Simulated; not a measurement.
# SmO6C3H3B, a composed functional: a self-consistent calculation at fixed positions

Program: an electronic-structure code (development build), plane waves with its own PAW datasets. The cell is a crystal's, with a point defect. It was generated, and needn't be a real material.

## Input

Lengths are in Å, energies in eV and positions fractional. Keys for the starting density, mixing and convergence are left out.

```yaml
crystal:
  lattice:
    - [5.207619, 3.072354, 1.345044]
    - [-5.174215, 3.010669, 1.353738]
    - [-0.036719, -6.073606, 1.327987]
  atoms:
    - { symbol: Sm, position: [0.827459, 0.822946, 0.826465] }
    - { symbol: O, position: [0.95712, 0.549331, 0.947185] }
    - { symbol: O, position: [0.981004, 0.987316, 0.584344] }
    - { symbol: O, position: [0.564744, 0.966605, 0.960548] }
    - { symbol: O, position: [0.229438, 0.493597, 0.238926] }
    - { symbol: O, position: [0.252255, 0.251745, 0.510976] }
    - { symbol: O, position: [0.511096, 0.258374, 0.265747] }
    - { symbol: C, position: [0.240348, 0.70426, 0.242772] }
    - { symbol: C, position: [0.206464, 0.224912, 0.673551] }
    - { symbol: C, position: [0.711302, 0.243117, 0.242962] }
    - { symbol: H, position: [0.471206, 0.980935, 0.466624] }
    - { symbol: H, position: [0.461291, 0.469776, 0.979703] }
    - { symbol: H, position: [0.977451, 0.465322, 0.457061] }
    - { symbol: B, position: [0.738767, 0.473107, 0.067837] }
kpoints:
  mp_grid: { grid: [5, 5, 5], shift: [0.5, 0.5, 0.0] }
magnetization:
  spin_polarized: false
scf:
  occupations: { method: fermi_dirac, width: 0.1187 }
  lower_state_search: "off"
hamiltonian:
  pseudopotentials: { kind: paw }
  xc: { exchange: rpw86, correlation: vwn5 }
basis:
  ecutwfc: 420
```

## Result

- Free energy: -12847.4295 eV per cell, -917.6735 eV per atom (its zero depends on the PAW datasets)
- Energy extrapolated to zero smearing: -12847.2305 eV per cell
- Valence electrons: 70
- k-points at the start of the run: 63
- Spin: not polarised

Electrons near each atom are the smooth valence density's integral over a sphere (radii in Å: Sm 1.40, O 0.95, C 1.06, H 0.66, B 1.15). The spheres may overlap, only waves up to 11 Å⁻¹ are summed, and the values aren't ionic charges.

| Atom | Electrons |
|---|---|
| Sm 1 | 13.64 |
| O 2 | 6.03 |
| O 3 | 6.19 |
| O 4 | 6.03 |
| O 5 | 6.02 |
| O 6 | 6.10 |
| O 7 | 5.93 |
| C 8 | 5.66 |
| C 9 | 6.33 |
| C 10 | 5.50 |
| H 11 | 0.98 |
| H 12 | 0.90 |
| H 13 | 1.04 |
| B 14 | 2.48 |

Long-wave Fourier components of the smooth valence density, as its integral over the cell times exp(-iG·r), in electrons:

| h k l | d, Å | Re | Im |
|---|---|---|---|
| 1 0 -1 | 5.271 | 9.65 | 1.90 |
| 0 1 -1 | 5.217 | 8.74 | -0.61 |
| 1 -1 0 | 5.191 | 9.68 | -1.69 |
| 1 0 0 | 3.681 | 4.84 | 2.30 |
| 0 1 0 | 3.679 | 1.71 | -1.12 |
| 0 0 1 | 3.677 | 4.63 | 1.03 |
| 1 1 -2 | 3.038 | -2.58 | -1.38 |
| 1 1 -1 | 3.025 | -10.2 | 13.9 |
| 2 -1 -1 | 3.022 | -4.51 | 0.85 |
| 1 -1 -1 | 3.009 | -10.1 | -15.7 |
| 1 -2 1 | 2.992 | -4.33 | -2.05 |
| 1 -1 1 | 2.991 | -11.0 | 14.7 |
| 2 0 -2 | 2.636 | 16.3 | -1.83 |
| 2 0 -1 | 2.621 | 10.8 | -0.82 |

This state isn't known to be the ground state.
